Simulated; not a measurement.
# DyBr3Rb, r2SCAN: a self-consistent calculation at fixed positions

Program: an electronic-structure code (development build), plane waves with its own PAW datasets. The cell is a known structure type with other elements put in, at an estimated volume. It was generated, and needn't be a real material.

## Input

Lengths are in Å, energies in eV and positions fractional. Keys for the starting density, mixing and convergence are left out.

```yaml
crystal:
  lattice:
    - [5.79761805, 0.0, 0.0]
    - [0.0, 5.79761805, 0.0]
    - [0.0, 0.0, 5.79761805]
  atoms:
    - { symbol: Dy, position: [0.0, 0.0, 0.0], spin: 4.0 }
    - { symbol: Br, position: [0.5, 0.0, 0.0] }
    - { symbol: Br, position: [0.0, 0.5, 0.0] }
    - { symbol: Br, position: [0.0, 0.0, 0.5] }
    - { symbol: Rb, position: [0.5, 0.5, 0.5] }
kpoints:
  mp_grid: { grid: [3, 3, 3], shift: [0.5, 0.5, 0.5] }
magnetization:
  spin_polarized: true
scf:
  occupations: { method: fermi_dirac }
hamiltonian:
  pseudopotentials: { kind: paw }
  xc: r2scan
basis:
  ecutwfc: 500
```

## Result

- Free energy: -22284.9969 eV per cell, -4456.9994 eV per atom (its zero depends on the PAW datasets)
- Energy extrapolated to zero smearing: -22284.9619 eV per cell
- Valence electrons: 50
- k-points at the start of the run: 14 (the crystal's symmetry wasn't imposed)
- Spin: collinear
- Total spin moment of the cell: about 4.1 μB

Electrons near each atom are the smooth valence density's integral over a sphere (radii in Å: Dy 1.40, Br 1.40, Rb 1.40). The spheres may overlap, only waves up to 11 Å⁻¹ are summed, and the values aren't ionic charges. The spin moments are the program's own, from other spheres that don't overlap.

| Atom | Electrons | Spin moment, μB |
|---|---|---|
| Dy 1 | 17.88 | 4.12 |
| Br 2 | 6.14 | -0.01 |
| Br 3 | 6.14 | -0.01 |
| Br 4 | 6.14 | -0.01 |
| Rb 5 | 7.41 | 0.00 |

Long-wave Fourier components of the smooth valence density, as its integral over the cell times exp(-iG·r), in electrons:

| h k l | d, Å | Re | Im |
|---|---|---|---|
| 0 0 1 | 5.798 | 15.8 | 0.00 |
| 0 1 0 | 5.798 | 15.8 | 0.00 |
| 1 0 0 | 5.798 | 15.8 | 0.00 |
| 0 1 1 | 4.099 | 16.3 | 0.00 |
| 0 1 -1 | 4.099 | 16.3 | 0.00 |
| 1 0 1 | 4.099 | 16.3 | 0.00 |
| 1 0 -1 | 4.099 | 16.3 | 0.00 |
| 1 1 0 | 4.099 | 16.3 | 0.00 |
| 1 -1 0 | 4.099 | 16.3 | 0.00 |
| 1 1 1 | 3.347 | -1.48 | 0.00 |
| 1 1 -1 | 3.347 | -1.48 | 0.00 |
| 1 -1 1 | 3.347 | -1.48 | 0.00 |
| 1 -1 -1 | 3.347 | -1.47 | 0.00 |
| 0 0 2 | 2.899 | 24.6 | 0.00 |

This state isn't known to be the ground state. An open f shell has many self-consistent states, and a run often ends in a higher one.
